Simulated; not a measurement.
# ON2H6, CAM-B3LYP: a self-consistent calculation at fixed positions

Program: an electronic-structure code (development build), plane waves with its own PAW datasets. The system is an isolated atom, molecule or cluster in a periodic box.

## Input

Lengths are in Å, energies in eV and positions fractional. Keys for the starting density, mixing and convergence are left out.

```yaml
crystal:
  lattice:
    - [11.937033, 0.0, 0.0]
    - [0.0, 11.937033, 0.0]
    - [0.0, 0.0, 11.937033]
  atoms:
    - { symbol: O, position: [0.5, 0.5, 0.5] }
    - { symbol: "N", position: [0.5, 0.5, 0.605636775] }
    - { symbol: H, position: [0.5, 0.579719249, 0.636398187] }
    - { symbol: H, position: [0.430961105, 0.460140375, 0.636398187] }
    - { symbol: H, position: [0.569038895, 0.460140375, 0.636398187] }
    - { symbol: "N", position: [0.5, 0.5, 0.394363225] }
    - { symbol: H, position: [0.5, 0.579719249, 0.363601813] }
    - { symbol: H, position: [0.569038895, 0.460140375, 0.363601813] }
    - { symbol: H, position: [0.430961105, 0.460140375, 0.363601813] }
kpoints:
  mp_grid: { grid: [1, 1, 1], shift: [0, 0, 0] }
magnetization:
  spin_polarized: false
scf:
  occupations: { method: fermi_dirac }
hamiltonian:
  pseudopotentials: { kind: paw }
  xc: cam_b3lyp
basis:
  ecutwfc: 420
```

## Result

- Free energy: -1423.5289 eV per cell, -158.1699 eV per atom (its zero depends on the PAW datasets)
- Valence electrons: 22
- k-points at the start of the run: 1
- Spin: not polarised

Electrons near each atom are the smooth valence density's integral over a sphere (radii in Å: O 0.95, N 1.02, H 0.66). The spheres may overlap, only waves up to 11 Å⁻¹ are summed, and the values aren't ionic charges.

| Atom | Electrons |
|---|---|
| O 1 | 6.55 |
| N 2 | 6.09 |
| H 3 | 0.95 |
| H 4 | 0.95 |
| H 5 | 0.95 |
| N 6 | 6.09 |
| H 7 | 0.95 |
| H 8 | 0.95 |
| H 9 | 0.95 |

Long-wave Fourier components of the smooth valence density, as its integral over the cell times exp(-iG·r), in electrons:

| h k l | d, Å | Re | Im |
|---|---|---|---|
| 0 0 1 | 11.937 | -17.2 | 0.00 |
| 0 1 0 | 11.937 | -20.8 | -0.03 |
| 1 0 0 | 11.937 | -20.8 | 0.00 |
| 0 1 1 | 8.441 | 16.4 | 0.02 |
| 0 1 -1 | 8.441 | 16.4 | 0.02 |
| 1 0 1 | 8.441 | 16.4 | 0.00 |
| 1 0 -1 | 8.441 | 16.4 | 0.00 |
| 1 1 0 | 8.441 | 19.8 | -0.05 |
| 1 -1 0 | 8.441 | 19.8 | 0.05 |
| 1 1 1 | 6.892 | -15.7 | 0.03 |
| 1 1 -1 | 6.892 | -15.7 | 0.03 |
| 1 -1 1 | 6.892 | -15.7 | -0.03 |
| 1 -1 -1 | 6.892 | -15.7 | -0.03 |
| 0 0 2 | 5.968 | 7.04 | 0.00 |

This state isn't known to be the ground state.
